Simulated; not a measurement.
# TaScS2, HSE06: a self-consistent calculation at fixed positions

Program: an electronic-structure code (development build), plane waves with its own PAW datasets. The cell is a known structure type with other elements put in, at an estimated volume. It was generated, and needn't be a real material.

## Input

Lengths are in Å, energies in eV and positions fractional. Keys for the starting density, mixing and convergence are left out.

```yaml
crystal:
  lattice:
    - [3.811411, 0.0, 0.0]
    - [-1.905706, 3.30078, 0.0]
    - [-1.905706, 1.10026, 6.781463]
  atoms:
    - { symbol: Ta, position: [0.0, 0.0, 0.0] }
    - { symbol: Sc, position: [0.5, 0.5, 0.5] }
    - { symbol: S, position: [0.2401, 0.7599, 0.7203] }
    - { symbol: S, position: [0.7599, 0.2401, 0.2797] }
kpoints:
  mp_grid: { grid: [3, 3, 2], shift: [0, 0, 0] }
magnetization:
  spin_polarized: false
scf:
  occupations: { method: gaussian, width: 0.0338 }
hamiltonian:
  pseudopotentials: { kind: paw }
  xc: hse06
basis:
  ecutwfc: 420
```

## Result

The hybrid ran on the mesh above. Its free energy and density were then corrected to a 6×6×3 mesh, by adding the change that a PBE run showed between the two meshes.

- Free energy: -13875.8272 eV per cell, -3468.9568 eV per atom (its zero depends on the PAW datasets)
- Valence electrons: 36
- k-points at the start of the run: 8
- Spin: not polarised

Electrons near each atom are the smooth valence density's integral over a sphere (radii in Å: Ta 1.40, Sc 1.40, S 1.32). The spheres may overlap, only waves up to 11 Å⁻¹ are summed, and the values aren't ionic charges.

| Atom | Electrons |
|---|---|
| Ta 1 | 10.64 |
| Sc 2 | 9.41 |
| S 3 | 5.38 |
| S 4 | 5.38 |

Long-wave Fourier components of the smooth valence density, as its integral over the cell times exp(-iG·r), in electrons:

| h k l | d, Å | Re | Im |
|---|---|---|---|
| 0 0 1 | 6.782 | -0.32 | 0.00 |
| 0 0 2 | 3.391 | 8.46 | 0.00 |
| 0 1 0 | 3.258 | 0.71 | 0.00 |
| 1 0 0 | 3.258 | 0.71 | 0.00 |
| 1 -1 -1 | 3.258 | 0.70 | 0.00 |
| 0 1 1 | 3.140 | 7.57 | 0.00 |
| 1 0 -1 | 3.140 | 7.57 | 0.00 |
| 1 -1 0 | 3.140 | 7.55 | 0.00 |
| 0 1 -1 | 2.769 | 15.9 | 0.00 |
| 1 0 1 | 2.769 | 15.9 | 0.00 |
| 1 -1 -2 | 2.769 | 15.8 | 0.00 |
| 1 -1 1 | 2.563 | 1.11 | 0.00 |
| 0 1 2 | 2.563 | 1.11 | 0.00 |
| 1 0 -2 | 2.563 | 1.11 | 0.00 |

This state isn't known to be the ground state.
